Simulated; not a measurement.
# Bi4O7Cl2Gd2, PBE: a self-consistent calculation at fixed positions

Program: an electronic-structure code (development build), plane waves with its own PAW datasets. The cell is a crystal's, with a point defect. It was generated, and needn't be a real material.

## Input

Lengths are in Å, energies in eV and positions fractional. Keys for the starting density, mixing and convergence are left out.

```yaml
crystal:
  lattice:
    - [7.601821, -0.007361, -0.176034]
    - [-0.003681, 3.795919, 0.001653]
    - [-0.202613, 0.003805, 8.860502]
  atoms:
    - { symbol: Bi, position: [0.24549, 0.496611, 0.718455] }
    - { symbol: Bi, position: [0.748745, 0.503621, 0.720958] }
    - { symbol: Bi, position: [0.252496, 0.503462, 0.280856] }
    - { symbol: Bi, position: [0.74669, 0.489279, 0.278996] }
    - { symbol: O, position: [0.248965, 0.000792, 0.848453] }
    - { symbol: O, position: [0.748894, 0.000871, 0.843147] }
    - { symbol: O, position: [0.50012, 0.500405, 0.84625] }
    - { symbol: O, position: [0.250022, 0.995824, 0.158572] }
    - { symbol: O, position: [0.748699, 0.994545, 0.158367] }
    - { symbol: O, position: [0.003113, 0.500141, 0.157987] }
    - { symbol: O, position: [0.494526, 0.506614, 0.155714] }
    - { symbol: Cl, position: [0.999821, 0.00505, 0.496285] }
    - { symbol: Cl, position: [0.501038, 0.997845, 0.500218] }
    - { symbol: Gd, position: [0.005813, 0.982813, 0.997735] }
    - { symbol: Gd, position: [0.495202, 0.986281, 0.000154] }
kpoints:
  mp_grid: { grid: [3, 5, 2], shift: [0.5, 0.0, 0.0] }
magnetization:
  spin_polarized: false
scf:
  occupations: { method: fermi_dirac }
  lower_state_search: "off"
hamiltonian:
  pseudopotentials: { kind: paw }
  xc: pbe
basis:
  ecutwfc: 420
```

## Result

- Free energy: -74376.4783 eV per cell, -4958.4319 eV per atom (its zero depends on the PAW datasets)
- Energy extrapolated to zero smearing: -74375.7474 eV per cell
- Valence electrons: 152
- k-points at the start of the run: 16
- Spin: not polarised

Electrons near each atom are the smooth valence density's integral over a sphere (radii in Å: Bi 1.40, O 0.95, Cl 1.28, Gd 1.40). The spheres may overlap, only waves up to 11 Å⁻¹ are summed, and the values aren't ionic charges.

| Atom | Electrons |
|---|---|
| Bi 1 | 12.76 |
| Bi 2 | 12.77 |
| Bi 3 | 12.86 |
| Bi 4 | 12.81 |
| O 5 | 5.72 |
| O 6 | 5.71 |
| O 7 | 5.71 |
| O 8 | 5.75 |
| O 9 | 5.73 |
| O 10 | 5.72 |
| O 11 | 5.74 |
| Cl 12 | 6.20 |
| Cl 13 | 6.19 |
| Gd 14 | 15.96 |
| Gd 15 | 16.03 |

Long-wave Fourier components of the smooth valence density, as its integral over the cell times exp(-iG·r), in electrons:

| h k l | d, Å | Re | Im |
|---|---|---|---|
| 0 0 1 | 8.853 | 32.7 | -5.02 |
| 1 0 0 | 7.596 | -6.03 | -1.33 |
| 1 0 -1 | 5.901 | -2.87 | 2.79 |
| 1 0 1 | 5.638 | -3.63 | -4.84 |
| 0 0 2 | 4.427 | -16.4 | -4.12 |
| 1 0 -2 | 3.904 | 1.91 | 3.02 |
| 2 0 0 | 3.798 | -9.23 | -1.06 |
| 0 1 0 | 3.796 | 0.65 | 2.40 |
| 1 0 2 | 3.750 | 1.52 | -5.38 |
| 2 0 -1 | 3.550 | 18.9 | 3.85 |
| 0 1 1 | 3.490 | 24.8 | 6.57 |
| 0 1 -1 | 3.488 | 24.8 | -1.16 |
| 2 0 1 | 3.434 | 20.0 | -3.79 |
| 1 -1 0 | 3.398 | 4.39 | -0.30 |

This state isn't known to be the ground state.
